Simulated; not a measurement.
# CdF6B3TlSn, a composed functional: a self-consistent calculation at fixed positions

Program: an electronic-structure code (development build), plane waves with its own PAW datasets. The cell is a crystal's, with a point defect. It was generated, and needn't be a real material.

## Input

Lengths are in Å, energies in eV and positions fractional. Keys for the starting density, mixing and convergence are left out.

```yaml
crystal:
  lattice:
    - [4.201597, 2.537295, 3.52065]
    - [-4.083861, 2.640949, 3.300688]
    - [0.148635, -5.153785, 3.393168]
  atoms:
    - { symbol: Cd, position: [0.099716, 0.102344, 0.097026] }
    - { symbol: F, position: [0.274684, 0.194101, 0.676015] }
    - { symbol: F, position: [0.653685, 0.300055, 0.175285] }
    - { symbol: F, position: [0.173373, 0.654331, 0.314808] }
    - { symbol: F, position: [0.900399, 0.203187, 0.672868] }
    - { symbol: F, position: [0.694044, 0.882288, 0.209152] }
    - { symbol: F, position: [0.210349, 0.689523, 0.908912] }
    - { symbol: B, position: [0.085846, 0.127139, 0.588563] }
    - { symbol: B, position: [0.602468, 0.081785, 0.136917] }
    - { symbol: B, position: [0.122889, 0.576746, 0.081057] }
    - { symbol: Tl, position: [0.632546, 0.626334, 0.618837] }
    - { symbol: Sn, position: [0.581678, 0.097363, 0.506331] }
kpoints:
  mp_grid: { grid: [3, 3, 3], shift: [0.5, 0.0, 0.0] }
magnetization:
  spin_polarized: false
scf:
  occupations: { method: fermi_dirac }
  lower_state_search: "off"
hamiltonian:
  pseudopotentials: { kind: paw }
  xc:
    exchange: { pbe: { weight: 1.0, kappa: 1.253, mu: 0.2556 } }
    correlation: { pbe: { weight: 1.0, beta: 0.0796 } }
basis:
  ecutwfc: 420
```

## Result

- Free energy: -31196.8517 eV per cell, -2599.7376 eV per atom (its zero depends on the PAW datasets)
- Energy extrapolated to zero smearing: -31196.8112 eV per cell
- Valence electrons: 98
- k-points at the start of the run: 14
- Spin: not polarised

Electrons near each atom are the smooth valence density's integral over a sphere (radii in Å: Cd 1.40, F 0.96, B 1.15, Tl 1.40, Sn 1.40). The spheres may overlap, only waves up to 11 Å⁻¹ are summed, and the values aren't ionic charges.

| Atom | Electrons |
|---|---|
| Cd 1 | 18.55 |
| F 2 | 6.90 |
| F 3 | 6.85 |
| F 4 | 6.72 |
| F 5 | 6.91 |
| F 6 | 6.84 |
| F 7 | 6.77 |
| B 8 | 5.18 |
| B 9 | 4.66 |
| B 10 | 3.58 |
| Tl 11 | 11.22 |
| Sn 12 | 12.33 |

Long-wave Fourier components of the smooth valence density, as its integral over the cell times exp(-iG·r), in electrons:

| h k l | d, Å | Re | Im |
|---|---|---|---|
| 0 0 1 | 6.151 | -1.97 | -7.27 |
| 1 0 0 | 6.037 | 1.64 | -1.47 |
| 0 1 0 | 5.854 | 18.7 | -14.2 |
| 0 1 -1 | 4.428 | 2.09 | 9.40 |
| 1 0 -1 | 4.332 | 18.5 | -11.5 |
| 1 0 1 | 4.285 | 19.9 | -19.4 |
| 1 1 0 | 4.271 | 5.83 | -4.97 |
| 1 -1 0 | 4.138 | 2.76 | 5.08 |
| 0 1 1 | 4.075 | 4.50 | -7.52 |
| 1 1 -1 | 3.626 | 0.33 | -3.34 |
| 1 -1 1 | 3.517 | 6.02 | 5.14 |
| 1 1 1 | 3.401 | 20.6 | -9.17 |
| 1 -1 -1 | 3.355 | 7.18 | -4.96 |
| 0 0 2 | 3.075 | -1.03 | -30.8 |

This state isn't known to be the ground state.
